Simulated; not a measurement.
# CuF2Mo, PBE: a self-consistent calculation at fixed positions

Program: an electronic-structure code (development build), plane waves with its own PAW datasets. The cell is a known structure type with other elements put in, at an estimated volume. It was generated, and needn't be a real material.

## Input

Lengths are in Å, energies in eV and positions fractional. Keys for the starting density, mixing and convergence are left out.

```yaml
crystal:
  lattice:
    - [3.2104499, 0.0, 0.0]
    - [-1.60522546, 2.78033204, 0.0]
    - [0.0, -1.85355032, 6.15442474]
  atoms:
    - { symbol: Cu, position: [0.0, 0.0, 0.0] }
    - { symbol: F, position: [0.10792, 0.21584, 0.32376] }
    - { symbol: F, position: [0.89208, 0.78416, 0.67624] }
    - { symbol: Mo, position: [0.5, 0.0, 0.5] }
kpoints:
  mp_grid: { grid: [7, 7, 3], shift: [0.0, 0.0, 0.0] }
magnetization:
  spin_polarized: false
scf:
  occupations: { method: methfessel_paxton, width: 0.0257 }
  lower_state_search: "off"
hamiltonian:
  pseudopotentials: { kind: paw }
  xc: pbe
basis:
  ecutwfc: 420
```

## Result

- Free energy: -13192.9451 eV per cell, -3298.2363 eV per atom (its zero depends on the PAW datasets)
- Energy extrapolated to zero smearing: -13192.9450 eV per cell
- Valence electrons: 47
- k-points at the start of the run: 44
- Spin: not polarised

Electrons near each atom are the smooth valence density's integral over a sphere (radii in Å: Cu 1.40, F 0.96, Mo 1.40). The spheres may overlap, only waves up to 11 Å⁻¹ are summed, and the values aren't ionic charges.

| Atom | Electrons |
|---|---|
| Cu 1 | 18.38 |
| F 2 | 6.79 |
| F 3 | 6.79 |
| Mo 4 | 12.68 |

Long-wave Fourier components of the smooth valence density, as its integral over the cell times exp(-iG·r), in electrons:

| h k l | d, Å | Re | Im |
|---|---|---|---|
| 0 0 2 | 3.077 | 16.2 | 0.00 |
| 0 1 -1 | 2.749 | 14.8 | 0.00 |
| 1 0 0 | 2.749 | 14.8 | 0.00 |
| 1 -1 0 | 2.749 | 14.8 | 0.00 |
| 1 0 -1 | 2.662 | 22.6 | 0.00 |
| 1 -1 1 | 2.662 | 22.6 | 0.00 |
| 0 1 0 | 2.662 | 22.6 | 0.00 |
| 0 1 -2 | 2.382 | 10.4 | 0.00 |
| 1 0 1 | 2.382 | 10.4 | 0.00 |
| 1 -1 -1 | 2.382 | 10.4 | 0.00 |
| 0 1 1 | 2.221 | -1.38 | 0.00 |
| 1 0 -2 | 2.221 | -1.38 | 0.00 |
| 1 -1 2 | 2.221 | -1.38 | 0.00 |
| 0 0 3 | 2.051 | 15.1 | 0.00 |

This state isn't known to be the ground state.
